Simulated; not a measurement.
# Mn2W2S8, r2SCAN: a self-consistent calculation at fixed positions

Program: an electronic-structure code (development build), plane waves with its own PAW datasets. The cell is a known structure type with other elements put in, at an estimated volume. It was generated, and needn't be a real material.

## Input

Lengths are in Å, energies in eV and positions fractional. Keys for the starting density, mixing and convergence are left out.

```yaml
crystal:
  lattice:
    - [5.49875438, 3.45907976, 0.0]
    - [5.49875438, -3.45907976, 0.0]
    - [0.22003554, 0.0, -5.50223464]
  atoms:
    - { symbol: Mn, position: [0.259, 0.259, 0.5142] }
    - { symbol: Mn, position: [0.741, 0.741, 0.4858] }
    - { symbol: W, position: [0.7716, 0.2284, 0.0] }
    - { symbol: W, position: [0.2284, 0.7716, 0.0] }
    - { symbol: S, position: [0.3953, 0.9055, 0.6988] }
    - { symbol: S, position: [0.0945, 0.6047, 0.3012] }
    - { symbol: S, position: [0.6047, 0.0945, 0.3012] }
    - { symbol: S, position: [0.9055, 0.3953, 0.6988] }
    - { symbol: S, position: [0.1141, 0.1141, 0.2209] }
    - { symbol: S, position: [0.8859, 0.8859, 0.7791] }
    - { symbol: S, position: [0.4023, 0.4023, 0.8025] }
    - { symbol: S, position: [0.5977, 0.5977, 0.1975] }
kpoints:
  mp_grid: { grid: [3, 3, 3], shift: [0.5, 0.5, 0.0] }
magnetization:
  spin_polarized: false
scf:
  occupations: { method: fermi_dirac, width: 0.0558 }
  lower_state_search: "off"
hamiltonian:
  pseudopotentials: { kind: paw }
  xc: r2scan
basis:
  ecutwfc: 500
```

## Result

- Free energy: -35853.6317 eV per cell, -2987.8026 eV per atom (its zero depends on the PAW datasets)
- Energy extrapolated to zero smearing: -35853.5758 eV per cell
- Valence electrons: 106
- k-points at the start of the run: 10
- Spin: not polarised

Electrons near each atom are the smooth valence density's integral over a sphere (radii in Å: Mn 1.40, W 1.40, S 1.32). The spheres may overlap, only waves up to 11 Å⁻¹ are summed, and the values aren't ionic charges.

| Atom | Electrons |
|---|---|
| Mn 1 | 15.00 |
| Mn 2 | 15.00 |
| W 3 | 12.66 |
| W 4 | 12.66 |
| S 5 | 5.52 |
| S 6 | 5.52 |
| S 7 | 5.52 |
| S 8 | 5.52 |
| S 9 | 5.51 |
| S 10 | 5.51 |
| S 11 | 5.47 |
| S 12 | 5.47 |

Long-wave Fourier components of the smooth valence density, as its integral over the cell times exp(-iG·r), in electrons:

| h k l | d, Å | Re | Im |
|---|---|---|---|
| 0 1 0 | 5.854 | 1.34 | 0.00 |
| 1 0 0 | 5.854 | 1.34 | 0.00 |
| 0 0 1 | 5.502 | -5.04 | 0.00 |
| 1 1 0 | 5.494 | -5.24 | 0.00 |
| 0 1 1 | 4.053 | 4.67 | 0.00 |
| 1 0 1 | 4.053 | 4.67 | 0.00 |
| 1 1 1 | 3.968 | 44.0 | 0.00 |
| 0 1 -1 | 3.967 | 1.10 | 0.00 |
| 1 0 -1 | 3.967 | 1.10 | 0.00 |
| 1 1 -1 | 3.812 | 44.2 | 0.00 |
| 1 -1 0 | 3.459 | 6.28 | 0.00 |
| 1 2 0 | 3.237 | 3.83 | 0.00 |
| 2 1 0 | 3.237 | 3.83 | 0.00 |
| 1 -1 1 | 2.929 | -28.3 | 0.00 |

This state isn't known to be the ground state.
